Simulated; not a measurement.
# ZnF6Sn, PBE: a self-consistent calculation at fixed positions

Program: an electronic-structure code (development build), plane waves with its own PAW datasets. The cell is strained, with displaced atoms. It was generated, and needn't be a real material.

## Input

Lengths are in Å, energies in eV and positions fractional. Keys for the starting density, mixing and convergence are left out.

```yaml
crystal:
  lattice:
    - [5.134093, 0.009968, -0.007424]
    - [-2.558413, 4.449741, -0.002936]
    - [-2.570717, 1.473154, 4.598999]
  atoms:
    - { symbol: Zn, position: [0.477564, 0.498061, 0.489204] }
    - { symbol: F, position: [0.425568, 0.963399, 0.278067] }
    - { symbol: F, position: [0.010581, 0.179891, 0.261994] }
    - { symbol: F, position: [0.826536, 0.576318, 0.254567] }
    - { symbol: F, position: [0.561642, 0.998408, 0.757893] }
    - { symbol: F, position: [0.983861, 0.808681, 0.734852] }
    - { symbol: F, position: [0.189721, 0.430875, 0.748296] }
    - { symbol: Sn, position: [0.003626, 0.003143, 0.991909] }
kpoints:
  mp_grid: { grid: [4, 4, 4], shift: [0.0, 0.0, 0.5] }
magnetization:
  spin_polarized: false
scf:
  occupations: { method: fermi_dirac }
  lower_state_search: "off"
hamiltonian:
  pseudopotentials: { kind: paw }
  xc: pbe
basis:
  ecutwfc: 420
```

## Result

- Free energy: -14193.8823 eV per cell, -1774.2353 eV per atom (its zero depends on the PAW datasets)
- Energy extrapolated to zero smearing: -14193.8823 eV per cell
- Valence electrons: 68
- k-points at the start of the run: 32
- Spin: not polarised

Electrons near each atom are the smooth valence density's integral over a sphere (radii in Å: Zn 1.40, F 0.96, Sn 1.40). The spheres may overlap, only waves up to 11 Å⁻¹ are summed, and the values aren't ionic charges.

| Atom | Electrons |
|---|---|
| Zn 1 | 10.53 |
| F 2 | 6.69 |
| F 3 | 6.68 |
| F 4 | 6.69 |
| F 5 | 6.68 |
| F 6 | 6.68 |
| F 7 | 6.70 |
| Sn 8 | 12.71 |

Long-wave Fourier components of the smooth valence density, as the integral over the cell of the density times exp(-iG·r), in electrons:

| h k l | d, Å | Re | Im |
|---|---|---|---|
| 0 0 1 | 4.598 | -1.51 | -0.08 |
| 0 1 0 | 4.243 | 6.52 | 1.63 |
| 1 0 0 | 4.235 | 6.86 | -2.04 |
| 1 -1 -1 | 4.228 | 6.10 | -0.88 |
| 1 0 -1 | 3.749 | 12.9 | 1.35 |
| 0 1 1 | 3.737 | 13.0 | 0.35 |
| 1 -1 0 | 3.732 | 12.8 | 1.93 |
| 0 1 -1 | 2.731 | 18.3 | -1.10 |
| 1 -1 -2 | 2.725 | 20.6 | 0.67 |
| 1 0 1 | 2.722 | 19.0 | 1.53 |
| 1 1 0 | 2.575 | 1.60 | 0.25 |
| 2 -1 -1 | 2.567 | 2.27 | 0.32 |
| 1 -2 -1 | 2.566 | 1.44 | 0.35 |
| 1 0 -2 | 2.350 | -6.15 | 1.36 |

This state isn't known to be the ground state.
